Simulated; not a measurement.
# HgI2, r2SCAN: a self-consistent calculation at fixed positions

Program: an electronic-structure code (development build), plane waves with its own PAW datasets. The cell is a known structure type with other elements put in, at an estimated volume. It was generated, and needn't be a real material.

## Input

Lengths are in Å, energies in eV and positions fractional. Keys for the starting density, mixing and convergence are left out.

```yaml
crystal:
  lattice:
    - [4.44228, 0.0, 0.0]
    - [-2.22114, 3.84713, 0.0]
    - [-2.22114, 1.282377, 6.715342]
  atoms:
    - { symbol: Hg, position: [0.0, 0.0, 0.0] }
    - { symbol: I, position: [0.25, 0.75, 0.75] }
    - { symbol: I, position: [0.75, 0.25, 0.25] }
kpoints:
  mp_grid: { grid: [5, 5, 3], shift: [0.0, 0.0, 0.0] }
magnetization:
  spin_polarized: false
scf:
  occupations: { method: fermi_dirac }
  lower_state_search: "off"
hamiltonian:
  pseudopotentials: { kind: paw }
  xc: r2scan
basis:
  ecutwfc: 500
```

## Result

- Free energy: -28884.7392 eV per cell, -9628.2464 eV per atom (its zero depends on the PAW datasets)
- Energy extrapolated to zero smearing: -28884.7390 eV per cell
- Valence electrons: 54
- k-points at the start of the run: 24
- Spin: not polarised

Electrons near each atom are the smooth valence density's integral over a sphere (radii in Å: Hg 1.40, I 1.40). The spheres may overlap, only waves up to 11 Å⁻¹ are summed, and the values aren't ionic charges.

| Atom | Electrons |
|---|---|
| Hg 1 | 18.37 |
| I 2 | 15.04 |
| I 3 | 15.04 |

Long-wave Fourier components of the smooth valence density, as the integral over the cell of the density times exp(-iG·r), in electrons:

| h k l | d, Å | Re | Im |
|---|---|---|---|
| 0 0 1 | 6.715 | 17.9 | 0.00 |
| 0 1 0 | 3.779 | 14.6 | 0.00 |
| 1 -1 -1 | 3.779 | 14.6 | 0.00 |
| 1 0 0 | 3.779 | 14.6 | 0.00 |
| 0 1 1 | 3.594 | -9.04 | 0.00 |
| 1 0 -1 | 3.594 | -9.04 | 0.00 |
| 1 -1 0 | 3.594 | -9.04 | 0.00 |
| 0 0 2 | 3.358 | -8.47 | 0.00 |
| 1 -1 -2 | 3.057 | 33.2 | 0.00 |
| 0 1 -1 | 3.057 | 33.2 | 0.00 |
| 1 0 1 | 3.057 | 33.2 | 0.00 |
| 0 1 2 | 2.783 | 11.6 | 0.00 |
| 1 0 -2 | 2.783 | 11.6 | 0.00 |
| 1 -1 1 | 2.783 | 11.6 | 0.00 |

This state isn't known to be the ground state.
